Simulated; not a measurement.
# Ni4CeCd, a composed functional: a self-consistent calculation at fixed positions

Program: an electronic-structure code (development build), plane waves with its own PAW datasets. The cell is strained, with displaced atoms. It was generated, and needn't be a real material.

## Input

Lengths are in Å, energies in eV and positions fractional. Keys for the starting density, mixing and convergence are left out.

```yaml
crystal:
  lattice:
    - [-0.036031, 3.410527, 3.509948]
    - [3.403566, -0.081577, 3.555494]
    - [3.344995, 3.397503, -0.023006]
  atoms:
    - { symbol: Ni, position: [0.628739, 0.626515, 0.611898] }
    - { symbol: Ni, position: [0.128447, 0.610073, 0.62952] }
    - { symbol: Ni, position: [0.638365, 0.612218, 0.120184] }
    - { symbol: Ni, position: [0.648705, 0.11623, 0.617229] }
    - { symbol: Ce, position: [0.23935, 0.248366, 0.257618] }
    - { symbol: Cd, position: [0.987688, 0.015192, 0.002574] }
kpoints:
  mp_grid: { grid: [3, 3, 3], shift: [0, 0, 0] }
magnetization:
  spin_polarized: false
scf:
  occupations: { method: fermi_dirac }
hamiltonian:
  pseudopotentials: { kind: paw }
  xc:
    exchange: pbe
    correlation: pbe
    exx: [{ coeff: 0.279, omega: 0.835 }, { coeff: 0.124 }]
basis:
  ecutwfc: 420
```

## Result

The hybrid ran on the mesh above. Its free energy and density were then corrected to a 5×5×5 mesh, by adding the change that a PBE run showed between the two meshes.

- Free energy: -38188.4583 eV per cell, -6364.7431 eV per atom (its zero depends on the PAW datasets)
- Valence electrons: 104
- k-points at the start of the run: 14
- Spin: not polarised

Electrons near each atom are the smooth valence density's integral over a sphere (radii in Å: Ni 1.38, Ce 1.40, Cd 1.40). The spheres may overlap, only waves up to 11 Å⁻¹ are summed, and the values aren't ionic charges.

| Atom | Electrons |
|---|---|
| Ni 1 | 18.03 |
| Ni 2 | 18.03 |
| Ni 3 | 18.04 |
| Ni 4 | 18.02 |
| Ce 5 | 9.43 |
| Cd 6 | 18.96 |

Long-wave Fourier components of the smooth valence density, as its integral over the cell times exp(-iG·r), in electrons:

| h k l | d, Å | Re | Im |
|---|---|---|---|
| 0 1 0 | 4.066 | -7.04 | 12.1 |
| 1 0 0 | 3.997 | -2.80 | 18.6 |
| 0 0 1 | 3.973 | -6.99 | 13.9 |
| 1 1 1 | 3.939 | -6.38 | -15.2 |
| 1 1 0 | 3.544 | 8.88 | -0.81 |
| 1 0 1 | 3.443 | 9.98 | 0.84 |
| 0 1 1 | 3.391 | 7.92 | -1.50 |
| 0 1 -1 | 2.494 | 14.5 | -1.07 |
| 1 2 1 | 2.458 | 14.1 | 1.01 |
| 1 -1 0 | 2.450 | 14.3 | 3.85 |
| 2 1 1 | 2.446 | 14.0 | -2.88 |
| 1 0 -1 | 2.443 | 13.9 | -0.99 |
| 1 1 2 | 2.384 | 13.9 | -2.64 |
| 1 2 0 | 2.143 | 26.9 | 15.1 |

This state isn't known to be the ground state.
